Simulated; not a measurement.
# Ti2O2, PBE: a self-consistent calculation at fixed positions

Program: an electronic-structure code (development build), plane waves with its own PAW datasets. The cell is a known structure type with other elements put in, at an estimated volume. It was generated, and needn't be a real material.

## Input

Lengths are in Å, energies in eV and positions fractional. Keys for the starting density, mixing and convergence are left out.

```yaml
crystal:
  lattice:
    - [2.29069593, 2.29069593, 0.0]
    - [-2.29069593, 2.29069593, 0.0]
    - [0.0, 0.0, 4.58139186]
  atoms:
    - { symbol: Ti, position: [0.0, 0.0, 0.0], spin: 2.0 }
    - { symbol: Ti, position: [0.5, 0.5, 0.5], spin: 2.0 }
    - { symbol: O, position: [0.0, 0.0, 0.5] }
    - { symbol: O, position: [0.5, 0.5, 0.0] }
kpoints:
  mp_grid: { grid: [6, 6, 4], shift: [0.5, 0.5, 0.0] }
magnetization:
  spin_polarized: true
scf:
  occupations: { method: gaussian, width: 0.0135 }
hamiltonian:
  pseudopotentials: { kind: paw }
  xc: pbe
basis:
  ecutwfc: 420
```

## Result

- Free energy: -6137.4409 eV per cell, -1534.3602 eV per atom (its zero depends on the PAW datasets)
- Energy extrapolated to zero smearing: -6137.4407 eV per cell
- Valence electrons: 36
- k-points at the start of the run: 72 (the crystal's symmetry wasn't imposed)
- Spin: collinear
- Total spin moment of the cell: about 0.0 μB

Electrons near each atom are the smooth valence density's integral over a sphere (radii in Å: Ti 1.40, O 0.95). The spheres may overlap, only waves up to 11 Å⁻¹ are summed, and the values aren't ionic charges. The spin moments are the program's own, from other spheres that don't overlap.

| Atom | Electrons | Spin moment, μB |
|---|---|---|
| Ti 1 | 10.83 | -0.62 |
| Ti 2 | 10.83 | 0.62 |
| O 3 | 5.64 | 0.00 |
| O 4 | 5.64 | 0.00 |

Long-wave Fourier components of the smooth valence density, as its integral over the cell times exp(-iG·r), in electrons:

| h k l | d, Å | Re | Im |
|---|---|---|---|
| 0 1 1 | 2.645 | 5.04 | 0.00 |
| 0 1 -1 | 2.645 | 5.04 | 0.00 |
| 1 0 1 | 2.645 | 5.04 | 0.00 |
| 1 0 -1 | 2.645 | 5.04 | 0.00 |
| 0 0 2 | 2.291 | 18.4 | 0.00 |
| 1 1 0 | 2.291 | 18.5 | 0.00 |
| 1 -1 0 | 2.291 | 18.5 | 0.00 |
| 0 2 0 | 1.620 | 11.2 | 0.00 |
| 1 1 2 | 1.620 | 11.2 | 0.00 |
| 1 1 -2 | 1.620 | 11.2 | 0.00 |
| 1 -1 2 | 1.620 | 11.2 | 0.00 |
| 1 -1 -2 | 1.620 | 11.2 | 0.00 |
| 2 0 0 | 1.620 | 11.2 | 0.00 |
| 1 2 1 | 1.381 | 2.10 | 0.00 |

This state isn't known to be the ground state.
